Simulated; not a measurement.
# HoS2, a composed functional: a self-consistent calculation at fixed positions

Program: an electronic-structure code (development build), plane waves with its own PAW datasets. The cell is a crystal's, with a point defect. It was generated, and needn't be a real material.

## Input

Lengths are in Å, energies in eV and positions fractional. Keys for the starting density, mixing and convergence are left out.

```yaml
crystal:
  lattice:
    - [2.040738, 3.533659, -0.008026]
    - [-2.01695, 3.519925, -0.004901]
    - [-0.013824, -2.365272, 7.531547]
  atoms:
    - { symbol: Ho, position: [0.508457, 0.485133, 0.502541], spin: 4.0 }
    - { symbol: S, position: [0.203335, 0.2505, 0.715112] }
    - { symbol: S, position: [0.798938, 0.773266, 0.327187] }
kpoints:
  mp_grid: { grid: [5, 5, 3], shift: [0.0, 0.0, 0.0] }
magnetization:
  spin_polarized: true
scf:
  occupations: { method: fermi_dirac }
hamiltonian:
  pseudopotentials: { kind: paw }
  xc: { exchange: pbe, correlation: pbe }
basis:
  ecutwfc: 420
```

## Result

- Free energy: -13126.9810 eV per cell, -4375.6603 eV per atom (its zero depends on the PAW datasets)
- Energy extrapolated to zero smearing: -13126.9206 eV per cell
- Valence electrons: 33
- k-points at the start of the run: 38
- Spin: collinear
- Total spin moment of the cell: about 4.3 μB

Electrons near each atom are the smooth valence density's integral over a sphere (radii in Å: Ho 1.40, S 1.32). The spheres may overlap, only waves up to 11 Å⁻¹ are summed, and the values aren't ionic charges. The spin moments are the program's own, from other spheres that don't overlap.

| Atom | Electrons | Spin moment, μB |
|---|---|---|
| Ho 1 | 18.77 | 3.85 |
| S 2 | 5.13 | 0.15 |
| S 3 | 5.27 | 0.12 |

Long-wave Fourier components of the smooth valence density, as its integral over the cell times exp(-iG·r), in electrons:

| h k l | d, Å | Re | Im |
|---|---|---|---|
| 0 0 1 | 7.527 | -22.7 | 0.80 |
| 0 0 2 | 3.764 | 10.2 | 0.93 |
| 1 1 -1 | 3.486 | -14.8 | -0.88 |
| 1 0 0 | 3.483 | -12.6 | 0.82 |
| 0 1 0 | 3.465 | -14.0 | -1.36 |
| 1 0 -1 | 3.370 | 8.20 | -1.33 |
| 1 1 0 | 3.363 | 8.60 | 1.07 |
| 0 1 -1 | 3.350 | 8.33 | 1.23 |
| 1 1 -2 | 2.996 | 18.2 | 1.87 |
| 1 0 1 | 2.987 | 17.4 | -1.51 |
| 0 1 1 | 2.978 | 17.9 | 0.06 |
| 1 0 -2 | 2.784 | -10.9 | 0.74 |
| 1 1 1 | 2.775 | -9.66 | -0.96 |
| 0 1 -2 | 2.771 | -9.87 | -1.10 |

This state isn't known to be the ground state. An open f shell has many self-consistent states, and a run often ends in a higher one.
